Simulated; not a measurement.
# Ca4O8, r2SCAN: a self-consistent calculation at fixed positions

Program: an electronic-structure code (development build), plane waves with its own PAW datasets. The cell is a known structure type with other elements put in, at an estimated volume. It was generated, and needn't be a real material.

## Input

Lengths are in Å, energies in eV and positions fractional. Keys for the starting density, mixing and convergence are left out.

```yaml
crystal:
  lattice:
    - [5.625864, 0.0, 0.0]
    - [0.0, 5.694432, 0.0]
    - [-0.934411, 0.0, 5.737478]
  atoms:
    - { symbol: Ca, position: [0.2758, 0.0404, 0.2089] }
    - { symbol: Ca, position: [0.7242, 0.5404, 0.2911] }
    - { symbol: Ca, position: [0.7242, 0.9596, 0.7911] }
    - { symbol: Ca, position: [0.2758, 0.4596, 0.7089] }
    - { symbol: O, position: [0.069, 0.342, 0.345] }
    - { symbol: O, position: [0.931, 0.842, 0.155] }
    - { symbol: O, position: [0.931, 0.658, 0.655] }
    - { symbol: O, position: [0.069, 0.158, 0.845] }
    - { symbol: O, position: [0.451, 0.758, 0.479] }
    - { symbol: O, position: [0.549, 0.258, 0.021] }
    - { symbol: O, position: [0.549, 0.242, 0.521] }
    - { symbol: O, position: [0.451, 0.742, 0.979] }
kpoints:
  mp_grid: { grid: [3, 3, 3], shift: [0.5, 0.5, 0.0] }
magnetization:
  spin_polarized: false
scf:
  occupations: { method: fermi_dirac }
  lower_state_search: "off"
hamiltonian:
  pseudopotentials: { kind: paw }
  xc: r2scan
basis:
  ecutwfc: 500
```

## Result

- Free energy: -11828.1361 eV per cell, -985.6780 eV per atom (its zero depends on the PAW datasets)
- Energy extrapolated to zero smearing: -11827.7090 eV per cell
- Valence electrons: 88
- k-points at the start of the run: 10
- Spin: not polarised

Electrons near each atom are the smooth valence density's integral over a sphere (radii in Å: Ca 1.40, O 0.95). The spheres may overlap, only waves up to 11 Å⁻¹ are summed, and the values aren't ionic charges.

| Atom | Electrons |
|---|---|
| Ca 1 | 8.64 |
| Ca 2 | 8.64 |
| Ca 3 | 8.64 |
| Ca 4 | 8.64 |
| O 5 | 5.41 |
| O 6 | 5.41 |
| O 7 | 5.41 |
| O 8 | 5.41 |
| O 9 | 5.42 |
| O 10 | 5.42 |
| O 11 | 5.42 |
| O 12 | 5.42 |

Long-wave Fourier components of the smooth valence density, as the integral over the cell of the density times exp(-iG·r), in electrons:

| h k l | d, Å | Re | Im |
|---|---|---|---|
| 1 0 0 | 5.553 | -6.16 | 0.00 |
| 0 1 1 | 4.042 | 12.2 | 0.00 |
| 0 1 -1 | 4.042 | 12.2 | 0.00 |
| 1 1 0 | 3.975 | -7.78 | 0.00 |
| 1 -1 0 | 3.975 | 7.78 | 0.00 |
| 1 1 -1 | 3.459 | 24.9 | 0.00 |
| 1 -1 -1 | 3.459 | 24.9 | 0.00 |
| 1 1 1 | 3.105 | -13.1 | 0.00 |
| 1 -1 1 | 3.105 | -13.1 | 0.00 |
| 0 0 2 | 2.869 | -8.67 | 0.00 |
| 0 2 0 | 2.847 | -5.05 | 0.00 |
| 2 0 0 | 2.776 | 4.51 | 0.00 |
| 1 0 -2 | 2.734 | -15.4 | 0.00 |
| 0 1 2 | 2.562 | 5.67 | 0.00 |

This state isn't known to be the ground state.
